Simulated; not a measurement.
# Cs2Er2Zn2Te6, PBE: a self-consistent calculation at fixed positions

Program: an electronic-structure code (development build), plane waves with its own PAW datasets. The cell is strained, with displaced atoms. It was generated, and needn't be a real material.

## Input

Lengths are in Å, energies in eV and positions fractional. Keys for the starting density, mixing and convergence are left out.

```yaml
crystal:
  lattice:
    - [4.305573, 0.013383, 0.032486]
    - [2.127149, -8.274919, 0.020068]
    - [-0.085932, 0.005281, -11.371564]
  atoms:
    - { symbol: Cs, position: [0.783603, 0.532602, 0.762091] }
    - { symbol: Cs, position: [0.304946, 0.502885, 0.252315] }
    - { symbol: Er, position: [0.947006, 0.01953, 0.037388] }
    - { symbol: Er, position: [0.050151, 0.975714, 0.473743] }
    - { symbol: Zn, position: [0.425003, 0.084448, 0.753879] }
    - { symbol: Zn, position: [0.587907, 0.922463, 0.247811] }
    - { symbol: Te, position: [0.369881, 0.257392, 0.947307] }
    - { symbol: Te, position: [0.670484, 0.762521, 0.411217] }
    - { symbol: Te, position: [0.642364, 0.790246, 0.058607] }
    - { symbol: Te, position: [0.358716, 0.219259, 0.563008] }
    - { symbol: Te, position: [0.099738, 0.874864, 0.787396] }
    - { symbol: Te, position: [0.934486, 0.161874, 0.239835] }
kpoints:
  mp_grid: { grid: [4, 2, 2], shift: [0.0, 0.0, 0.5] }
magnetization:
  spin_polarized: false
scf:
  occupations: { method: fermi_dirac }
  lower_state_search: "off"
hamiltonian:
  pseudopotentials: { kind: paw }
  xc: pbe
basis:
  ecutwfc: 420
```

## Result

- Free energy: -84040.5202 eV per cell, -7003.3767 eV per atom (its zero depends on the PAW datasets)
- Energy extrapolated to zero smearing: -84039.9333 eV per cell
- Valence electrons: 182
- k-points at the start of the run: 8
- Spin: not polarised

Electrons near each atom are the smooth valence density's integral over a sphere (radii in Å: Cs 1.40, Er 1.40, Zn 1.40, Te 1.40). The spheres may overlap, only waves up to 11 Å⁻¹ are summed, and the values aren't ionic charges.

| Atom | Electrons |
|---|---|
| Cs 1 | 6.70 |
| Cs 2 | 6.71 |
| Er 3 | 20.24 |
| Er 4 | 20.02 |
| Zn 5 | 11.34 |
| Zn 6 | 11.61 |
| Te 7 | 14.18 |
| Te 8 | 14.42 |
| Te 9 | 14.35 |
| Te 10 | 14.23 |
| Te 11 | 14.19 |
| Te 12 | 14.30 |

Long-wave Fourier components of the smooth valence density, as its integral over the cell times exp(-iG·r), in electrons:

| h k l | d, Å | Re | Im |
|---|---|---|---|
| 0 0 1 | 11.371 | 6.90 | -11.5 |
| 0 1 0 | 8.281 | 70.6 | -0.55 |
| 0 1 -1 | 6.697 | -8.16 | 3.14 |
| 0 1 1 | 6.691 | 11.8 | -10.0 |
| 0 0 2 | 5.685 | 12.0 | 5.09 |
| 0 1 -2 | 4.689 | 26.7 | 1.60 |
| 0 1 2 | 4.685 | 4.13 | -4.95 |
| 1 0 0 | 4.173 | 6.79 | 0.81 |
| 1 1 0 | 4.160 | -4.80 | 1.67 |
| 0 2 0 | 4.141 | 2.24 | 3.93 |
| 1 0 -1 | 3.936 | -27.4 | 15.2 |
| 1 1 -1 | 3.926 | 11.7 | 13.8 |
| 1 0 1 | 3.899 | 26.5 | 4.12 |
| 0 2 -1 | 3.892 | -1.02 | 2.12 |

This state isn't known to be the ground state.
